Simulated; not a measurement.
# NdO2H4, PBE: a self-consistent calculation at fixed positions

Program: an electronic-structure code (development build), plane waves with its own PAW datasets. The system is an isolated atom, molecule or cluster in a periodic box.

## Input

Lengths are in Å, energies in eV and positions fractional. Keys for the starting density, mixing and convergence are left out.

```yaml
crystal:
  lattice:
    - [13.098657, 0.0, 0.0]
    - [0.0, 9.309194, 0.0]
    - [0.0, 0.0, 9.120975]
  atoms:
    - { symbol: Nd, position: [0.500685132, 0.501469989, 0.502333929], spin: 3 }
    - { symbol: O, position: [0.685576245, 0.462669351, 0.436812192] }
    - { symbol: H, position: [0.727080104, 0.379848544, 0.456061732] }
    - { symbol: H, position: [0.73004226, 0.536655448, 0.387687057] }
    - { symbol: O, position: [0.315776502, 0.534093361, 0.566384428] }
    - { symbol: H, position: [0.26995774, 0.465196261, 0.612312943] }
    - { symbol: H, position: [0.273206542, 0.620151456, 0.547490906] }
kpoints:
  mp_grid: { grid: [1, 1, 1], shift: [0.0, 0.0, 0.0] }
magnetization:
  spin_polarized: true
scf:
  occupations: { method: fermi_dirac }
hamiltonian:
  pseudopotentials: { kind: paw }
  xc: pbe
basis:
  ecutwfc: 420
```

## Result

- Free energy: -8527.8479 eV per cell, -1218.2640 eV per atom (its zero depends on the PAW datasets)
- Energy extrapolated to zero smearing: -8527.7918 eV per cell
- Valence electrons: 30
- k-points at the start of the run: 1
- Spin: collinear
- Total spin moment of the cell: about 3.9 μB

Electrons near each atom are the smooth valence density's integral over a sphere (radii in Å: Nd 1.40, O 0.95, H 0.66). The spheres may overlap, only waves up to 11 Å⁻¹ are summed, and the values aren't ionic charges. The spin moments are the program's own, from other spheres that don't overlap.

| Atom | Electrons | Spin moment, μB |
|---|---|---|
| Nd 1 | 11.53 | 3.67 |
| O 2 | 5.96 | 0.00 |
| H 3 | 1.06 | 0.00 |
| H 4 | 0.94 | 0.00 |
| O 5 | 5.97 | 0.00 |
| H 6 | 1.02 | 0.00 |
| H 7 | 0.98 | 0.00 |

Long-wave Fourier components of the smooth valence density, as its integral over the cell times exp(-iG·r), in electrons:

| h k l | d, Å | Re | Im |
|---|---|---|---|
| 1 0 0 | 13.099 | -18.7 | 0.08 |
| 0 1 0 | 9.309 | -26.9 | 0.02 |
| 0 0 1 | 9.121 | -26.2 | 0.30 |
| 1 1 0 | 7.588 | 20.0 | -0.12 |
| 1 -1 0 | 7.588 | 13.8 | 0.03 |
| 1 0 1 | 7.485 | 22.2 | -0.36 |
| 1 0 -1 | 7.485 | 11.0 | 0.12 |
| 2 0 0 | 6.549 | 0.74 | -0.03 |
| 0 1 1 | 6.515 | 22.7 | -0.29 |
| 0 1 -1 | 6.515 | 24.9 | 0.29 |
| 1 1 1 | 5.833 | -22.8 | 0.37 |
| 1 1 -1 | 5.833 | -13.2 | -0.07 |
| 1 -1 1 | 5.833 | -18.0 | 0.25 |
| 1 -1 -1 | 5.833 | -6.85 | -0.21 |

This state isn't known to be the ground state.
